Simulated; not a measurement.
# Os12S24, PBE: a self-consistent calculation at fixed positions

Program: an electronic-structure code (development build), plane waves with its own PAW datasets. The cell is a slab in vacuum. It was generated, and needn't be a real material.

## Input

Lengths are in Å, energies in eV and positions fractional. Keys for the starting density, mixing and convergence are left out.

```yaml
crystal:
  lattice:
    - [5.70095, 0.0, 0.0]
    - [0.250812, -7.667854, 0.0]
    - [0.0, 0.0, 28.29567173]
  atoms:
    - { symbol: Os, position: [0.001537, 0.810471, 0.33822526] }
    - { symbol: Os, position: [0.987862, 0.280191, 0.48119072] }
    - { symbol: Os, position: [0.99263, 0.772028, 0.62132722] }
    - { symbol: Os, position: [0.995651, 0.288479, 0.33472017] }
    - { symbol: Os, position: [0.981643, 0.780749, 0.48100904] }
    - { symbol: Os, position: [0.982428, 0.264928, 0.62443576] }
    - { symbol: Os, position: [0.48645, 0.037265, 0.40753732] }
    - { symbol: Os, position: [0.467637, 0.526451, 0.54965243] }
    - { symbol: Os, position: [0.485222, 0.018236, 0.6996007] }
    - { symbol: Os, position: [0.507042, 0.538599, 0.40885059] }
    - { symbol: Os, position: [0.46995, 0.024882, 0.55147508] }
    - { symbol: Os, position: [0.467296, 0.506645, 0.69489434] }
    - { symbol: S, position: [0.370517, 0.303698, 0.30052208] }
    - { symbol: S, position: [0.338255, 0.786404, 0.4420938] }
    - { symbol: S, position: [0.354617, 0.28185, 0.58585568] }
    - { symbol: S, position: [0.619798, 0.916545, 0.33329242] }
    - { symbol: S, position: [0.602756, 0.406248, 0.47595341] }
    - { symbol: S, position: [0.609299, 0.897805, 0.62518489] }
    - { symbol: S, position: [0.134662, 0.430988, 0.40572629] }
    - { symbol: S, position: [0.120326, 0.901312, 0.55473378] }
    - { symbol: S, position: [0.09008, 0.379382, 0.69499057] }
    - { symbol: S, position: [0.881283, 0.567919, 0.3003993] }
    - { symbol: S, position: [0.861286, 0.042084, 0.43862853] }
    - { symbol: S, position: [0.869508, 0.507365, 0.58809811] }
    - { symbol: S, position: [0.628496, 0.289535, 0.36924346] }
    - { symbol: S, position: [0.625811, 0.783576, 0.51088653] }
    - { symbol: S, position: [0.543183, 0.272535, 0.6626956] }
    - { symbol: S, position: [0.398964, 0.674901, 0.33747696] }
    - { symbol: S, position: [0.371897, 0.142728, 0.47979034] }
    - { symbol: S, position: [0.34638, 0.652899, 0.62347092] }
    - { symbol: S, position: [0.876331, 0.683273, 0.41152525] }
    - { symbol: S, position: [0.859995, 0.146914, 0.55191311] }
    - { symbol: S, position: [0.829158, 0.633938, 0.69125402] }
    - { symbol: S, position: [0.115699, 0.038441, 0.37575837] }
    - { symbol: S, position: [0.089247, 0.515273, 0.51703226] }
    - { symbol: S, position: [0.074592, 0.017476, 0.66392591] }
kpoints:
  mp_grid: { grid: [3, 3, 1], shift: [0.5, 0.0, 0.0] }
magnetization:
  spin_polarized: false
scf:
  occupations: { method: fermi_dirac }
  lower_state_search: "off"
hamiltonian:
  pseudopotentials: { kind: paw }
  xc: pbe
efield:
  axis: 3
  dipole_correction: true
basis:
  ecutwfc: 420
```

## Result

- Free energy: -158260.2415 eV per cell, -4396.1178 eV per atom (its zero depends on the PAW datasets)
- Energy extrapolated to zero smearing: -158259.9913 eV per cell
- Valence electrons: 336
- k-points at the start of the run: 5
- Spin: not polarised

Electrons near each atom are the smooth valence density's integral over a sphere (radii in Å: Os 1.40, S 1.32). The spheres may overlap, only waves up to 11 Å⁻¹ are summed, and the values aren't ionic charges.

| Atom | Electrons |
|---|---|
| Os 1 | 15.18 |
| Os 2 | 15.28 |
| Os 3 | 15.41 |
| Os 4 | 14.95 |
| Os 5 | 15.46 |
| Os 6 | 15.33 |
| Os 7 | 15.32 |
| Os 8 | 15.12 |
| Os 9 | 14.67 |
| Os 10 | 15.42 |
| Os 11 | 15.36 |
| Os 12 | 15.17 |
| S 13 | 5.18 |
| S 14 | 5.71 |
| S 15 | 5.76 |
| S 16 | 5.47 |
| S 17 | 5.71 |
| S 18 | 5.52 |
| S 19 | 5.47 |
| S 20 | 5.78 |
| S 21 | 5.47 |
| S 22 | 5.36 |
| S 23 | 5.74 |
| S 24 | 5.70 |
| S 25 | 5.67 |
| S 26 | 5.72 |
| S 27 | 5.92 |
| S 28 | 5.40 |
| S 29 | 5.71 |
| S 30 | 5.69 |
| S 31 | 5.68 |
| S 32 | 5.59 |
| S 33 | 5.40 |
| S 34 | 5.94 |
| S 35 | 5.85 |
| S 36 | 5.59 |

Long-wave Fourier components of the smooth valence density, as the integral over the cell of the density times exp(-iG·r), in electrons:

| h k l | d, Å | Re | Im |
|---|---|---|---|
| 0 0 1 | 28.296 | -241 | 12.1 |
| 0 0 2 | 14.148 | 50.5 | -4.20 |
| 0 0 3 | 9.432 | 62.1 | -11.8 |
| 0 1 0 | 7.668 | -4.46 | -2.47 |
| 0 1 1 | 7.401 | 3.20 | -1.23 |
| 0 1 -1 | 7.401 | -3.07 | 1.01 |
| 0 0 4 | 7.074 | -41.8 | 10.4 |
| 0 1 2 | 6.741 | 2.61 | 6.26 |
| 0 1 -2 | 6.741 | 8.87 | 1.31 |
| 0 1 3 | 5.950 | -2.40 | -4.55 |
| 0 1 -3 | 5.950 | -2.88 | -0.48 |
| 1 0 0 | 5.698 | 1.09 | -4.75 |
| 0 0 5 | 5.659 | -21.4 | 7.36 |
| 1 0 1 | 5.586 | 0.66 | -15.8 |

This state isn't known to be the ground state.
